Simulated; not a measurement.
# S4SbCu3, r2SCAN: a self-consistent calculation at fixed positions

Program: an electronic-structure code (development build), plane waves with its own PAW datasets. The cell is strained, with displaced atoms. It was generated, and needn't be a real material.

## Input

Lengths are in Å, energies in eV and positions fractional. Keys for the starting density, mixing and convergence are left out.

```yaml
crystal:
  lattice:
    - [0.03957, 5.375185, 0.145834]
    - [5.251494, 0.03957, -0.017536]
    - [2.663038, 2.561799, -5.354152]
  atoms:
    - { symbol: S, position: [0.618646, 0.609724, 0.257316] }
    - { symbol: S, position: [0.386691, 0.860382, 0.741598] }
    - { symbol: S, position: [0.119804, 0.119461, 0.263896] }
    - { symbol: S, position: [0.864671, 0.381698, 0.744991] }
    - { symbol: Sb, position: [0.999724, 0.997623, 0.009052] }
    - { symbol: Cu, position: [0.25306, 0.750108, 0.50125] }
    - { symbol: Cu, position: [0.74828, 0.255366, 0.500504] }
    - { symbol: Cu, position: [0.500939, 0.503525, 0.008487] }
kpoints:
  mp_grid: { grid: [4, 4, 4], shift: [0.5, 0.0, 0.5] }
magnetization:
  spin_polarized: false
scf:
  occupations: { method: gaussian, width: 0.186 }
  lower_state_search: "off"
hamiltonian:
  pseudopotentials: { kind: paw }
  xc: r2scan
basis:
  ecutwfc: 500
```

## Result

- Free energy: -30018.3163 eV per cell, -3752.2895 eV per atom (its zero depends on the PAW datasets)
- Energy extrapolated to zero smearing: -30018.3135 eV per cell
- Valence electrons: 96
- k-points at the start of the run: 32
- Spin: not polarised

Electrons near each atom are the smooth valence density's integral over a sphere (radii in Å: S 1.32, Sb 1.40, Cu 1.40). The spheres may overlap, only waves up to 11 Å⁻¹ are summed, and the values aren't ionic charges.

| Atom | Electrons |
|---|---|
| S 1 | 5.54 |
| S 2 | 5.48 |
| S 3 | 5.54 |
| S 4 | 5.49 |
| Sb 5 | 13.30 |
| Cu 6 | 18.85 |
| Cu 7 | 18.88 |
| Cu 8 | 18.84 |

Long-wave Fourier components of the smooth valence density, as the integral over the cell of the density times exp(-iG·r), in electrons:

| h k l | d, Å | Re | Im |
|---|---|---|---|
| 0 0 1 | 5.412 | -6.14 | -1.39 |
| 1 0 0 | 4.917 | -6.23 | 0.54 |
| 0 1 1 | 4.738 | -5.55 | 0.60 |
| 0 1 0 | 4.711 | -6.46 | 0.77 |
| 1 0 1 | 4.710 | -5.20 | 0.15 |
| 1 1 1 | 3.783 | -5.76 | -0.65 |
| 1 -1 0 | 3.726 | -5.66 | -0.29 |
| 1 1 0 | 3.150 | 54.4 | -12.2 |
| 1 -1 -1 | 3.132 | 53.8 | 13.2 |
| 1 0 -1 | 3.073 | -5.27 | 0.18 |
| 1 1 2 | 3.054 | 52.4 | 6.94 |
| 1 -1 1 | 3.010 | 52.1 | -11.4 |
| 0 1 2 | 2.984 | -5.56 | 0.98 |
| 0 1 -1 | 2.964 | -5.14 | 0.35 |

This state isn't known to be the ground state.
